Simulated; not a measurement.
# La6I6Ru2, r2SCAN: a self-consistent calculation at fixed positions

Program: an electronic-structure code (development build), plane waves with its own PAW datasets. The cell matches entry 4319190 of the Crystallography Open Database, at 1.000 times its volume per atom.

## Input

Lengths are in Å, energies in eV and positions fractional. Keys for the starting density, mixing and convergence are left out.

```yaml
crystal:
  lattice:
    - [9.343, 0.0, 0.0]
    - [0.0, 4.3469, 0.0]
    - [-0.74545, 0.0, 12.47375]
  atoms:
    - { symbol: La, position: [0.09766, 0.25, 0.89152] }
    - { symbol: La, position: [0.90234, 0.75, 0.10848] }
    - { symbol: La, position: [0.12057, 0.25, 0.33723] }
    - { symbol: La, position: [0.87943, 0.75, 0.66277] }
    - { symbol: La, position: [0.31863, 0.75, 0.12271] }
    - { symbol: La, position: [0.68137, 0.25, 0.87729] }
    - { symbol: I, position: [0.39138, 0.75, 0.86265] }
    - { symbol: I, position: [0.60862, 0.25, 0.13735] }
    - { symbol: I, position: [0.3774, 0.75, 0.38335] }
    - { symbol: I, position: [0.6226, 0.25, 0.61665] }
    - { symbol: I, position: [0.1377, 0.25, 0.61825] }
    - { symbol: I, position: [0.8623, 0.75, 0.38175] }
    - { symbol: Ru, position: [0.1144, 0.25, 0.12623] }
    - { symbol: Ru, position: [0.8856, 0.75, 0.87377] }
kpoints:
  mp_grid: { grid: [2, 4, 2], shift: [0.5, 0.0, 0.0] }
magnetization:
  spin_polarized: false
scf:
  occupations: { method: fermi_dirac }
  lower_state_search: "off"
hamiltonian:
  pseudopotentials: { kind: paw }
  xc: r2scan
basis:
  ecutwfc: 500
```

## Result

- Free energy: -94555.7065 eV per cell, -6753.9790 eV per atom (its zero depends on the PAW datasets)
- Energy extrapolated to zero smearing: -94555.5943 eV per cell
- Valence electrons: 200
- k-points at the start of the run: 6
- Spin: not polarised

Electrons near each atom are the smooth valence density's integral over a sphere (radii in Å: La 1.40, I 1.40, Ru 1.40). The spheres may overlap, only waves up to 11 Å⁻¹ are summed, and the values aren't ionic charges.

| Atom | Electrons |
|---|---|
| La 1 | 8.25 |
| La 2 | 8.25 |
| La 3 | 8.29 |
| La 4 | 8.29 |
| La 5 | 8.23 |
| La 6 | 8.23 |
| I 7 | 15.15 |
| I 8 | 15.15 |
| I 9 | 15.15 |
| I 10 | 15.15 |
| I 11 | 15.14 |
| I 12 | 15.14 |
| Ru 13 | 15.37 |
| Ru 14 | 15.37 |

Long-wave Fourier components of the smooth valence density, as its integral over the cell times exp(-iG·r), in electrons:

| h k l | d, Å | Re | Im |
|---|---|---|---|
| 0 0 1 | 12.474 | 14.6 | 0.00 |
| 1 0 0 | 9.326 | 17.8 | 0.00 |
| 1 0 -1 | 7.693 | 14.5 | 0.00 |
| 1 0 1 | 7.264 | -11.7 | 0.00 |
| 0 0 2 | 6.237 | -3.14 | 0.00 |
| 1 0 -2 | 5.333 | -1.68 | 0.00 |
| 1 0 2 | 5.047 | 1.22 | 0.00 |
| 2 0 0 | 4.663 | 1.94 | 0.00 |
| 2 0 -1 | 4.456 | 4.30 | 0.00 |
| 2 0 1 | 4.285 | 6.11 | 0.00 |
| 0 0 3 | 4.158 | -10.8 | 0.00 |
| 0 1 1 | 4.105 | 2.90 | 0.00 |
| 0 1 -1 | 4.105 | -2.90 | 0.00 |
| 1 1 0 | 3.940 | -5.92 | 0.00 |

This state isn't known to be the ground state.
